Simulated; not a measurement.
# CoO3Ce2, PBE: a self-consistent calculation at fixed positions

Program: an electronic-structure code (development build), plane waves with its own PAW datasets. The cell is a known structure type with other elements put in, then strained and with its atoms displaced. It was generated, and needn't be a real material.

## Input

Lengths are in Å, energies in eV and positions fractional. Keys for the starting density, mixing and convergence are left out.

```yaml
crystal:
  lattice:
    - [2.500302, 2.388865, 0.027247]
    - [2.632514, -2.529074, 0.046539]
    - [1.466462, 0.000899, -11.312542]
  atoms:
    - { symbol: Co, position: [0.736626, 0.738441, 0.501549] }
    - { symbol: O, position: [0.204422, 0.163418, 0.536962] }
    - { symbol: O, position: [0.837268, 0.816648, 0.340041] }
    - { symbol: Ce, position: [0.306562, 0.335611, 0.289347] }
    - { symbol: Ce, position: [0.117431, 0.173743, 0.755806] }
    - { symbol: O, position: [0.685849, 0.641414, 0.675156] }
kpoints:
  mp_grid: { grid: [5, 5, 2], shift: [0.0, 0.5, 0.5] }
magnetization:
  spin_polarized: false
scf:
  occupations: { method: fermi_dirac }
  lower_state_search: "off"
hamiltonian:
  pseudopotentials: { kind: paw }
  xc: pbe
basis:
  ecutwfc: 420
```

## Result

- Free energy: -19980.4269 eV per cell, -3330.0711 eV per atom (its zero depends on the PAW datasets)
- Energy extrapolated to zero smearing: -19980.0997 eV per cell
- Valence electrons: 59
- k-points at the start of the run: 25
- Spin: not polarised

Electrons near each atom are the smooth valence density's integral over a sphere (radii in Å: Co 1.39, O 0.95, Ce 1.40). The spheres may overlap, only waves up to 11 Å⁻¹ are summed, and the values aren't ionic charges.

| Atom | Electrons |
|---|---|
| Co 1 | 16.57 |
| O 2 | 5.44 |
| O 3 | 5.65 |
| Ce 4 | 9.31 |
| Ce 5 | 9.29 |
| O 6 | 5.58 |

Long-wave Fourier components of the smooth valence density, as its integral over the cell times exp(-iG·r), in electrons:

| h k l | d, Å | Re | Im |
|---|---|---|---|
| 0 0 1 | 11.332 | -30.5 | 2.15 |
| 0 0 2 | 5.666 | -1.67 | 2.49 |
| 0 0 3 | 3.777 | -3.88 | 0.51 |
| 0 1 0 | 3.637 | 0.13 | 7.23 |
| 0 1 1 | 3.543 | 1.24 | -10.7 |
| 1 0 0 | 3.443 | 3.05 | 8.25 |
| 0 1 -1 | 3.388 | -1.85 | -13.7 |
| 1 0 1 | 3.373 | -0.93 | -9.35 |
| 1 0 -1 | 3.222 | 0.64 | -13.6 |
| 0 1 2 | 3.173 | 2.01 | 15.5 |
| 1 0 2 | 3.056 | -1.41 | 14.1 |
| 0 1 -2 | 2.959 | 2.21 | 10.7 |
| 1 0 -2 | 2.841 | -2.07 | 8.40 |
| 0 0 4 | 2.833 | 17.5 | -7.43 |

This state isn't known to be the ground state.
